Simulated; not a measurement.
# SeEr, PBE: a self-consistent calculation at fixed positions

Program: an electronic-structure code (development build), plane waves with its own PAW datasets. The cell is a known structure type with other elements put in, then strained and with its atoms displaced. It was generated, and needn't be a real material.

## Input

Lengths are in Å, energies in eV and positions fractional. Keys for the starting density, mixing and convergence are left out.

```yaml
crystal:
  lattice:
    - [-0.041491, 2.903998, 2.890783]
    - [2.850225, 0.007987, 2.841304]
    - [2.821978, 2.826273, 0.036234]
  atoms:
    - { symbol: Se, position: [0.459928, 0.511912, 0.5421] }
    - { symbol: Er, position: [0.998437, 0.020256, 0.99344] }
kpoints:
  mp_grid: { grid: [5, 6, 6], shift: [0.0, 0.0, 0.0] }
magnetization:
  spin_polarized: false
scf:
  occupations: { method: fermi_dirac }
  lower_state_search: "off"
hamiltonian:
  pseudopotentials: { kind: paw }
  xc: pbe
basis:
  ecutwfc: 420
```

## Result

- Free energy: -17559.0388 eV per cell, -8779.5194 eV per atom (its zero depends on the PAW datasets)
- Energy extrapolated to zero smearing: -17558.7720 eV per cell
- Valence electrons: 38
- k-points at the start of the run: 92
- Spin: not polarised

Electrons near each atom are the smooth valence density's integral over a sphere (radii in Å: Se 1.40, Er 1.40). The spheres may overlap, only waves up to 11 Å⁻¹ are summed, and the values aren't ionic charges.

| Atom | Electrons |
|---|---|
| Se 1 | 15.23 |
| Er 2 | 20.07 |

Long-wave Fourier components of the smooth valence density, as its integral over the cell times exp(-iG·r), in electrons:

| h k l | d, Å | Re | Im |
|---|---|---|---|
| 1 0 0 | 3.362 | 4.25 | -2.79 |
| 1 1 1 | 3.298 | 3.84 | -0.16 |
| 0 1 0 | 3.285 | 3.74 | -1.09 |
| 0 0 1 | 3.242 | 4.21 | 3.65 |
| 1 0 1 | 2.860 | 24.7 | 0.59 |
| 0 1 1 | 2.856 | 24.0 | -4.74 |
| 1 1 0 | 2.847 | 24.4 | 0.21 |
| 2 1 1 | 2.048 | 18.4 | 0.60 |
| 1 -1 0 | 2.046 | 18.0 | 3.99 |
| 1 0 -1 | 2.021 | 17.2 | 3.55 |
| 1 2 1 | 2.012 | 17.8 | -3.35 |
| 1 1 2 | 1.997 | 17.5 | -3.03 |
| 0 1 -1 | 1.988 | 17.7 | -0.26 |
| 2 0 1 | 1.750 | 2.17 | -1.07 |

This state isn't known to be the ground state.
